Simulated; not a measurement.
# Ga2CdS4, a composed functional: a self-consistent calculation at fixed positions

Program: an electronic-structure code (development build), plane waves with its own PAW datasets. The cell matches entry 1537372 of the Crystallography Open Database, at 1.043 times its volume per atom.

## Input

Lengths are in Å, energies in eV and positions fractional. Keys for the starting density, mixing and convergence are left out.

```yaml
crystal:
  lattice:
    - [0.0, 5.654734, 0.0]
    - [5.654734, 0.0, 0.0]
    - [2.827367, 2.827367, -5.108124]
  atoms:
    - { symbol: Ga, position: [0.5, 0.5, 0.0] }
    - { symbol: Ga, position: [0.75, 0.25, 0.5] }
    - { symbol: Cd, position: [0.0, 0.0, 0.0] }
    - { symbol: S, position: [0.4, 0.41, 0.72] }
    - { symbol: S, position: [0.59, 0.12, 0.28] }
    - { symbol: S, position: [0.88, 0.87, 0.72] }
    - { symbol: S, position: [0.13, 0.6, 0.28] }
kpoints:
  mp_grid: { grid: [4, 4, 4], shift: [0.0, 0.0, 0.0] }
magnetization:
  spin_polarized: false
scf:
  occupations: { method: fermi_dirac }
  lower_state_search: "off"
hamiltonian:
  pseudopotentials: { kind: paw }
  xc: { exchange: r2scan, correlation: pbe }
basis:
  ecutwfc: 500
```

## Result

- Free energy: -19476.8422 eV per cell, -2782.4060 eV per atom (its zero depends on the PAW datasets)
- Energy extrapolated to zero smearing: -19476.8422 eV per cell
- Valence electrons: 70
- k-points at the start of the run: 14
- Spin: not polarised

Electrons near each atom are the smooth valence density's integral over a sphere (radii in Å: Ga 1.40, Cd 1.40, S 1.32). The spheres may overlap, only waves up to 11 Å⁻¹ are summed, and the values aren't ionic charges.

| Atom | Electrons |
|---|---|
| Ga 1 | 12.04 |
| Ga 2 | 12.14 |
| Cd 3 | 18.67 |
| S 4 | 5.37 |
| S 5 | 5.37 |
| S 6 | 5.37 |
| S 7 | 5.37 |

Long-wave Fourier components of the smooth valence density, as its integral over the cell times exp(-iG·r), in electrons:

| h k l | d, Å | Re | Im |
|---|---|---|---|
| 0 0 1 | 5.108 | 13.6 | 0.00 |
| 0 1 0 | 4.947 | 4.85 | -10.5 |
| 0 1 1 | 4.947 | 4.85 | 10.5 |
| 1 0 0 | 4.947 | 4.85 | 10.5 |
| 1 0 1 | 4.947 | 4.85 | -10.5 |
| 1 1 1 | 3.998 | 15.7 | 0.00 |
| 1 -1 0 | 3.998 | 15.7 | 0.00 |
| 1 1 0 | 3.149 | 32.3 | 11.2 |
| 1 1 2 | 3.149 | 32.3 | -11.2 |
| 1 -1 1 | 3.149 | 32.3 | 11.2 |
| 1 -1 -1 | 3.149 | 32.3 | -11.2 |
| 0 1 2 | 2.917 | 5.21 | -8.88 |
| 0 1 -1 | 2.917 | 5.21 | 8.88 |
| 1 0 2 | 2.917 | 5.21 | 8.88 |

This state isn't known to be the ground state.
